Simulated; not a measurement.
# Ca2H2I2, a composed functional: a self-consistent calculation at fixed positions

Program: an electronic-structure code (development build), plane waves with its own PAW datasets. The cell is a known structure type with other elements put in, at an estimated volume, with no exact symmetry. It was generated, and needn't be a real material.

## Input

Lengths are in Å, energies in eV and positions fractional. Keys for the starting density, mixing and convergence are left out.

```yaml
crystal:
  lattice:
    - [4.16917756, 0.09081263, 0.07102588]
    - [0.09081263, 4.05611774, 0.0435885]
    - [0.14564234, 0.0893812, 8.72656854]
  atoms:
    - { symbol: Ca, position: [0.005597, 0.488549, 0.142407] }
    - { symbol: Ca, position: [0.527662, 0.990129, 0.870626] }
    - { symbol: H, position: [0.983687, 0.967111, 3.2e-05] }
    - { symbol: H, position: [0.516006, 0.496807, 0.998668] }
    - { symbol: I, position: [0.006168, 0.506383, 0.678033] }
    - { symbol: I, position: [0.481211, 0.025483, 0.336512] }
kpoints:
  mp_grid: { grid: [4, 5, 2], shift: [0.0, 0.0, 0.0] }
magnetization:
  spin_polarized: false
scf:
  occupations: { method: fermi_dirac, width: 0.0101 }
  lower_state_search: "off"
hamiltonian:
  pseudopotentials: { kind: paw }
  xc: { exchange: r2scan, correlation: pbesol }
total_charge: 2
basis:
  ecutwfc: 500
```

## Result

- Free energy: -18774.3495 eV per cell, -3129.0583 eV per atom (its zero depends on the PAW datasets)
- Energy extrapolated to zero smearing: -18774.3477 eV per cell
- Valence electrons: 54
- k-points at the start of the run: 22
- Spin: not polarised

Electrons near each atom are the smooth valence density's integral over a sphere (radii in Å: Ca 1.40, H 0.66, I 1.40). The spheres may overlap, only waves up to 11 Å⁻¹ are summed, and the values aren't ionic charges.

| Atom | Electrons |
|---|---|
| Ca 1 | 8.22 |
| Ca 2 | 8.25 |
| H 3 | 0.62 |
| H 4 | 0.62 |
| I 5 | 14.78 |
| I 6 | 14.79 |

Long-wave Fourier components of the smooth valence density, as its integral over the cell times exp(-iG·r), in electrons:

| h k l | d, Å | Re | Im |
|---|---|---|---|
| 0 0 1 | 8.722 | -1.24 | 0.22 |
| 0 0 2 | 4.361 | -14.0 | 1.46 |
| 1 0 0 | 4.164 | 0.16 | -0.80 |
| 0 1 0 | 4.053 | -0.14 | -1.39 |
| 1 0 1 | 3.807 | -1.24 | 12.8 |
| 1 0 -1 | 3.711 | 2.37 | -9.19 |
| 0 1 1 | 3.703 | -3.21 | -9.91 |
| 0 1 -1 | 3.648 | 2.20 | 11.6 |
| 1 0 2 | 3.063 | -2.95 | -27.1 |
| 0 1 2 | 2.998 | 3.46 | 28.3 |
| 1 1 0 | 2.970 | -29.3 | 1.80 |
| 1 0 -2 | 2.963 | -2.01 | 28.3 |
| 0 1 -2 | 2.940 | 1.47 | -26.4 |
| 0 0 3 | 2.907 | 11.7 | -1.51 |

This state isn't known to be the ground state.
